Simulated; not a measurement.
# Pd4S8, r2SCAN: a self-consistent calculation at fixed positions

Program: an electronic-structure code (development build), plane waves with its own PAW datasets. The cell is a known structure type with other elements put in, then strained and with its atoms displaced. It was generated, and needn't be a real material.

## Input

Lengths are in Å, energies in eV and positions fractional. Keys for the starting density, mixing and convergence are left out.

```yaml
crystal:
  lattice:
    - [5.927191, -0.000239, -0.000372]
    - [-0.000239, 5.929308, -1.9e-05]
    - [-0.000372, -1.9e-05, 5.929265]
  atoms:
    - { symbol: Pd, position: [0.984856, 0.030303, 0.022378] }
    - { symbol: Pd, position: [0.470776, 0.021046, 0.471207] }
    - { symbol: Pd, position: [0.433218, 0.488995, 0.994121] }
    - { symbol: Pd, position: [0.980005, 0.529656, 0.501882] }
    - { symbol: S, position: [0.404982, 0.375217, 0.426084] }
    - { symbol: S, position: [0.108965, 0.59985, 0.89382] }
    - { symbol: S, position: [0.907478, 0.07754, 0.572738] }
    - { symbol: S, position: [0.586705, 0.870615, 0.156895] }
    - { symbol: S, position: [0.586171, 0.597456, 0.599786] }
    - { symbol: S, position: [0.949039, 0.358978, 0.06] }
    - { symbol: S, position: [0.071614, 0.915228, 0.407869] }
    - { symbol: S, position: [0.418954, 0.100179, 0.866053] }
kpoints:
  mp_grid: { grid: [3, 3, 3], shift: [0.0, 0.0, 0.0] }
magnetization:
  spin_polarized: false
scf:
  occupations: { method: fermi_dirac }
  lower_state_search: "off"
hamiltonian:
  pseudopotentials: { kind: paw }
  xc: r2scan
basis:
  ecutwfc: 500
```

## Result

- Free energy: -35187.6432 eV per cell, -2932.3036 eV per atom (its zero depends on the PAW datasets)
- Energy extrapolated to zero smearing: -35187.5378 eV per cell
- Valence electrons: 120
- k-points at the start of the run: 14
- Spin: not polarised

Electrons near each atom are the smooth valence density's integral over a sphere (radii in Å: Pd 1.40, S 1.32). The spheres may overlap, only waves up to 11 Å⁻¹ are summed, and the values aren't ionic charges.

| Atom | Electrons |
|---|---|
| Pd 1 | 17.64 |
| Pd 2 | 17.74 |
| Pd 3 | 17.46 |
| Pd 4 | 17.26 |
| S 5 | 5.72 |
| S 6 | 5.80 |
| S 7 | 6.04 |
| S 8 | 5.38 |
| S 9 | 5.52 |
| S 10 | 6.03 |
| S 11 | 6.18 |
| S 12 | 5.29 |

Long-wave Fourier components of the smooth valence density, as its integral over the cell times exp(-iG·r), in electrons:

| h k l | d, Å | Re | Im |
|---|---|---|---|
| 0 1 0 | 5.929 | 1.15 | -3.98 |
| 0 0 1 | 5.929 | -2.24 | -3.38 |
| 1 0 0 | 5.927 | 1.66 | -6.91 |
| 0 1 -1 | 4.193 | -2.41 | 2.19 |
| 0 1 1 | 4.193 | -2.01 | -11.8 |
| 1 0 -1 | 4.192 | 1.02 | -4.75 |
| 1 -1 0 | 4.192 | 2.01 | 2.42 |
| 1 1 0 | 4.192 | -1.67 | 5.93 |
| 1 0 1 | 4.192 | 3.00 | -4.84 |
| 1 -1 -1 | 3.423 | 32.2 | 17.7 |
| 1 1 -1 | 3.423 | 38.2 | 2.04 |
| 1 -1 1 | 3.423 | 35.9 | 16.9 |
| 1 1 1 | 3.423 | 35.5 | 4.20 |
| 0 2 0 | 2.965 | 48.4 | -9.60 |

This state isn't known to be the ground state.
